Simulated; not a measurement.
# Ag2Nd2, a composed functional +U: a self-consistent calculation at fixed positions

Program: an electronic-structure code (development build), plane waves with its own PAW datasets. The cell is strained, with displaced atoms. It was generated, and needn't be a real material.

## Input

Lengths are in Å, energies in eV and positions fractional. Keys for the starting density, mixing and convergence are left out.

```yaml
crystal:
  lattice:
    - [3.666072, -0.068169, -3.7455]
    - [-0.000862, 3.630029, 0.067307]
    - [3.686999, 0.066444, 3.766427]
  symmetry: { detect: false, time_reversal: true }
  atoms:
    - { symbol: Ag, position: [0.948793, 0.043425, 0.973385] }
    - { symbol: Ag, position: [0.510264, 0.007675, 0.558749] }
    - { symbol: Nd, position: [0.976039, 0.562517, 0.536777] }
    - { symbol: Nd, position: [0.478303, 0.525903, 0.971772] }
kpoints:
  mp_grid: { grid: [4, 5, 4], shift: [0.0, 0.0, 0.5] }
magnetization:
  spin_polarized: false
scf:
  occupations: { method: fermi_dirac, width: 0.0749 }
hamiltonian:
  pseudopotentials: { kind: paw }
  xc: { exchange: { b88: 0.23, slater: 0.77 }, correlation: lyp }
  hubbard:
    projectors: all-electron-ortho-atomic
    sites: [{ species: Nd, l: f, u: 8.03, j: 0.8 }]
basis:
  ecutwfc: 420
```

## Result

- Free energy: -29155.8025 eV per cell, -7288.9506 eV per atom (its zero depends on the PAW datasets)
- Energy extrapolated to zero smearing: -29155.7557 eV per cell
- Valence electrons: 66
- k-points at the start of the run: 40
- Spin: not polarised

Electrons near each atom are the smooth valence density's integral over a sphere (radii in Å: Ag 1.40, Nd 1.40). The spheres may overlap, only waves up to 11 Å⁻¹ are summed, and the values aren't ionic charges.

| Atom | Electrons |
|---|---|
| Ag 1 | 18.18 |
| Ag 2 | 18.21 |
| Nd 3 | 11.68 |
| Nd 4 | 11.69 |

Eigenvalues of the Hubbard occupation matrices (for one spin):

- Nd 3 4f: 0.00 0.00 0.00 0.00 0.01 0.87 0.98
- Nd 4 4f: 0.00 0.00 0.00 0.00 0.00 0.86 0.98

Long-wave Fourier components of the smooth valence density, as its integral over the cell times exp(-iG·r), in electrons:

| h k l | d, Å | Re | Im |
|---|---|---|---|
| 0 0 1 | 5.268 | 1.00 | 13.0 |
| 1 0 0 | 5.239 | -0.83 | 6.43 |
| 1 0 -1 | 3.754 | 12.0 | 3.80 |
| 1 0 1 | 3.676 | 9.64 | -1.16 |
| 0 1 0 | 3.628 | 12.4 | -0.09 |
| 0 1 1 | 3.024 | -0.24 | -0.20 |
| 1 -1 0 | 3.019 | -1.50 | 5.81 |
| 0 1 -1 | 2.954 | -0.25 | -8.15 |
| 1 1 0 | 2.947 | 0.26 | 3.38 |
| 1 -1 -1 | 2.658 | 30.7 | 13.3 |
| 0 0 2 | 2.634 | 29.2 | -4.44 |
| 2 0 0 | 2.619 | 30.7 | 8.43 |
| 1 -1 1 | 2.583 | 28.3 | 7.63 |
| 1 1 1 | 2.582 | 30.8 | -4.41 |

A later search on this cell and these settings reached a state 7.5 meV per atom lower, so the state above isn't the ground state.
